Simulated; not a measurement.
# Y4F4Se4, a composed functional: a self-consistent calculation at fixed positions

Program: an electronic-structure code (development build), plane waves with its own PAW datasets. The cell is a known structure type with other elements put in, at an estimated volume. It was generated, and needn't be a real material.

## Input

Lengths are in Å, energies in eV and positions fractional. Keys for the starting density, mixing and convergence are left out.

```yaml
crystal:
  lattice:
    - [4.194884, 0.0, 0.0]
    - [-2.097442, 3.632877, 0.0]
    - [0.0, 0.0, 17.260808]
  atoms:
    - { symbol: "Y", position: [0.3333, 0.6667, 0.25] }
    - { symbol: "Y", position: [0.6666, 0.3333, 0.75] }
    - { symbol: F, position: [0.3333, 0.6667, 0.75] }
    - { symbol: F, position: [0.6666, 0.3333, 0.25] }
    - { symbol: Se, position: [0.3333, 0.6667, 0.08523] }
    - { symbol: Se, position: [0.6666, 0.3333, 0.58523] }
    - { symbol: Se, position: [0.3333, 0.6667, 0.41477] }
    - { symbol: Se, position: [0.6667, 0.3334, 0.91477] }
    - { symbol: F, position: [0.0, 0.0, 0.25] }
    - { symbol: F, position: [0.0, 0.0, 0.75] }
    - { symbol: "Y", position: [0.0, 0.0, 0.0] }
    - { symbol: "Y", position: [0.0, 0.0, 0.5] }
kpoints:
  mp_grid: { grid: [5, 5, 1], shift: [0.0, 0.0, 0.0] }
magnetization:
  spin_polarized: false
scf:
  occupations: { method: fermi_dirac, width: 0.0583 }
  lower_state_search: "off"
hamiltonian:
  pseudopotentials: { kind: paw }
  xc: { exchange: r2scan, correlation: pbe }
basis:
  ecutwfc: 500
```

## Result

- Free energy: -40613.6339 eV per cell, -3384.4695 eV per atom (its zero depends on the PAW datasets)
- Energy extrapolated to zero smearing: -40613.6339 eV per cell
- Valence electrons: 136
- k-points at the start of the run: 13
- Spin: not polarised

Electrons near each atom are the smooth valence density's integral over a sphere (radii in Å: Y 1.40, F 0.96, Se 1.40). The spheres may overlap, only waves up to 11 Å⁻¹ are summed, and the values aren't ionic charges.

| Atom | Electrons |
|---|---|
| Y 1 | 8.56 |
| Y 2 | 8.56 |
| F 3 | 6.76 |
| F 4 | 6.76 |
| Se 5 | 15.24 |
| Se 6 | 15.24 |
| Se 7 | 15.24 |
| Se 8 | 15.24 |
| F 9 | 6.76 |
| F 10 | 6.76 |
| Y 11 | 8.75 |
| Y 12 | 8.75 |

Long-wave Fourier components of the smooth valence density, as the integral over the cell of the density times exp(-iG·r), in electrons:

| h k l | d, Å | Re | Im |
|---|---|---|---|
| 0 0 2 | 8.630 | 1.93 | 0.00 |
| 0 0 4 | 4.315 | 25.2 | 0.00 |
| 0 1 0 | 3.633 | -12.2 | 0.00 |
| 1 0 0 | 3.633 | -12.2 | -0.01 |
| 1 -1 0 | 3.633 | -12.2 | -0.01 |
| 0 1 1 | 3.555 | 21.6 | 0.00 |
| 0 1 -1 | 3.555 | -21.6 | 0.01 |
| 1 0 1 | 3.555 | -21.6 | 0.00 |
| 1 0 -1 | 3.555 | 21.6 | 0.01 |
| 1 -1 1 | 3.555 | 21.6 | 0.01 |
| 1 -1 -1 | 3.555 | -21.6 | -0.01 |
| 0 1 2 | 3.348 | 0.28 | 0.00 |
| 0 1 -2 | 3.348 | 0.29 | 0.01 |
| 1 0 2 | 3.348 | 0.29 | 0.01 |

This state isn't known to be the ground state.
